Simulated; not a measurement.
# SiNi2Ce, PBE0: a self-consistent calculation at fixed positions

Program: an electronic-structure code (development build), plane waves with its own PAW datasets. The cell is a known structure type with other elements put in, then strained and with its atoms displaced. It was generated, and needn't be a real material.

## Input

Lengths are in Å, energies in eV and positions fractional. Keys for the starting density, mixing and convergence are left out.

```yaml
crystal:
  lattice:
    - [-0.000173, 3.220296, 3.213124]
    - [3.203004, 0.011604, 3.201348]
    - [3.210401, 3.215917, 0.004207]
  atoms:
    - { symbol: Si, position: [0.996986, 0.991539, 0.998892] }
    - { symbol: Ni, position: [0.27007, 0.244789, 0.228434] }
    - { symbol: Ni, position: [0.71849, 0.759977, 0.765477] }
    - { symbol: Ce, position: [0.509329, 0.499002, 0.49198] }
kpoints:
  mp_grid: { grid: [3, 3, 3], shift: [0, 0, 0] }
magnetization:
  spin_polarized: false
scf:
  occupations: { method: fermi_dirac, width: 0.0103 }
hamiltonian:
  pseudopotentials: { kind: paw }
  xc: pbe0
basis:
  ecutwfc: 420
```

## Result

The hybrid ran on the mesh above. Its free energy and density were then corrected to a 5×5×5 mesh, by adding the change that a PBE run showed between the two meshes.

- Free energy: -18890.7276 eV per cell, -4722.6819 eV per atom (its zero depends on the PAW datasets)
- Valence electrons: 52
- k-points at the start of the run: 14
- Spin: not polarised

Electrons near each atom are the smooth valence density's integral over a sphere (radii in Å: Si 1.40, Ni 1.38, Ce 1.40). The spheres may overlap, only waves up to 11 Å⁻¹ are summed, and the values aren't ionic charges.

| Atom | Electrons |
|---|---|
| Si 1 | 3.15 |
| Ni 2 | 17.66 |
| Ni 3 | 17.67 |
| Ce 4 | 9.39 |

Long-wave Fourier components of the smooth valence density, as its integral over the cell times exp(-iG·r), in electrons:

| h k l | d, Å | Re | Im |
|---|---|---|---|
| 1 0 0 | 3.711 | -9.21 | 0.22 |
| 1 1 1 | 3.710 | -4.45 | 0.15 |
| 0 0 1 | 3.704 | -0.89 | -0.23 |
| 0 1 0 | 3.692 | -2.94 | 0.03 |
| 1 0 1 | 3.212 | -22.0 | -1.57 |
| 0 1 1 | 3.207 | -21.7 | 0.25 |
| 1 1 0 | 3.205 | -21.9 | -0.76 |
| 2 1 1 | 2.275 | 25.3 | 1.64 |
| 1 1 2 | 2.272 | 25.4 | 1.49 |
| 1 0 -1 | 2.270 | 24.7 | 0.14 |
| 1 -1 0 | 2.267 | 25.1 | 1.01 |
| 1 2 1 | 2.264 | 25.5 | 0.62 |
| 0 1 -1 | 2.263 | 25.5 | -0.88 |
| 2 1 2 | 1.940 | -2.10 | -0.08 |

This state isn't known to be the ground state.
